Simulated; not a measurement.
# Hg2P2O8Li2S, a composed functional: a self-consistent calculation at fixed positions

Program: an electronic-structure code (development build), plane waves with its own PAW datasets. The cell is a crystal's, with a point defect. It was generated, and needn't be a real material.

## Input

Lengths are in Å, energies in eV and positions fractional. Keys for the starting density, mixing and convergence are left out.

```yaml
crystal:
  lattice:
    - [4.674775, -0.006109, -0.025955]
    - [-0.006109, 4.659601, 0.025956]
    - [-0.045481, 0.045483, 8.180923]
  atoms:
    - { symbol: Hg, position: [0.500389, 0.000831, 0.155695] }
    - { symbol: Hg, position: [0.988814, 0.507351, 0.837756] }
    - { symbol: P, position: [0.003681, 0.496972, 0.259801] }
    - { symbol: P, position: [0.497652, 0.008487, 0.737329] }
    - { symbol: O, position: [0.189636, 0.321437, 0.14086] }
    - { symbol: O, position: [0.308904, 0.819848, 0.857936] }
    - { symbol: O, position: [0.817333, 0.681462, 0.13059] }
    - { symbol: O, position: [0.683987, 0.188616, 0.858016] }
    - { symbol: O, position: [0.20489, 0.692143, 0.366564] }
    - { symbol: O, position: [0.691156, 0.802357, 0.627582] }
    - { symbol: O, position: [0.808506, 0.295548, 0.371343] }
    - { symbol: O, position: [0.307369, 0.189754, 0.628303] }
    - { symbol: Li, position: [0.497215, 0.492989, 0.502525] }
    - { symbol: Li, position: [0.993856, 0.004815, 0.506766] }
    - { symbol: S, position: [0.9674, 0.926744, 0.011162] }
kpoints:
  mp_grid: { grid: [4, 4, 3], shift: [0.5, 0.5, 0.5] }
magnetization:
  spin_polarized: false
scf:
  occupations: { method: cold, width: 0.0168 }
  lower_state_search: "off"
hamiltonian:
  pseudopotentials: { kind: paw }
  xc: { exchange: { rpw86: 0.25, slater: 0.75 }, correlation: pbe }
basis:
  ecutwfc: 420
```

## Result

- Free energy: -34239.8775 eV per cell, -2282.6585 eV per atom (its zero depends on the PAW datasets)
- Energy extrapolated to zero smearing: -34239.8775 eV per cell
- Valence electrons: 110
- k-points at the start of the run: 24
- Spin: not polarised

Electrons near each atom are the smooth valence density's integral over a sphere (radii in Å: Hg 1.40, P 1.39, O 0.95, Li 1.40, S 1.32). The spheres may overlap, only waves up to 11 Å⁻¹ are summed, and the values aren't ionic charges.

| Atom | Electrons |
|---|---|
| Hg 1 | 18.67 |
| Hg 2 | 18.72 |
| P 3 | 8.97 |
| P 4 | 9.30 |
| O 5 | 5.85 |
| O 6 | 5.84 |
| O 7 | 5.99 |
| O 8 | 5.86 |
| O 9 | 5.78 |
| O 10 | 5.77 |
| O 11 | 5.76 |
| O 12 | 5.88 |
| Li 13 | 3.46 |
| Li 14 | 3.47 |
| S 15 | 6.02 |

Long-wave Fourier components of the smooth valence density, as its integral over the cell times exp(-iG·r), in electrons:

| h k l | d, Å | Re | Im |
|---|---|---|---|
| 0 0 1 | 8.180 | 18.3 | 0.37 |
| 1 0 0 | 4.675 | 3.59 | 1.50 |
| 0 1 0 | 4.659 | 3.79 | 2.01 |
| 0 0 2 | 4.090 | -14.3 | -1.57 |
| 1 0 -1 | 4.078 | 4.92 | -7.65 |
| 0 1 1 | 4.068 | 2.53 | -6.69 |
| 1 0 1 | 4.039 | 2.19 | 10.3 |
| 0 1 -1 | 4.029 | 3.97 | 11.5 |
| 1 -1 0 | 3.304 | -29.1 | -2.11 |
| 1 1 0 | 3.296 | -28.9 | 1.82 |
| 1 0 -2 | 3.095 | 2.47 | -21.4 |
| 0 1 2 | 3.091 | 2.93 | -21.6 |
| 1 -1 -1 | 3.081 | -17.7 | -2.32 |
| 1 0 2 | 3.061 | 1.07 | 23.4 |

This state isn't known to be the ground state.
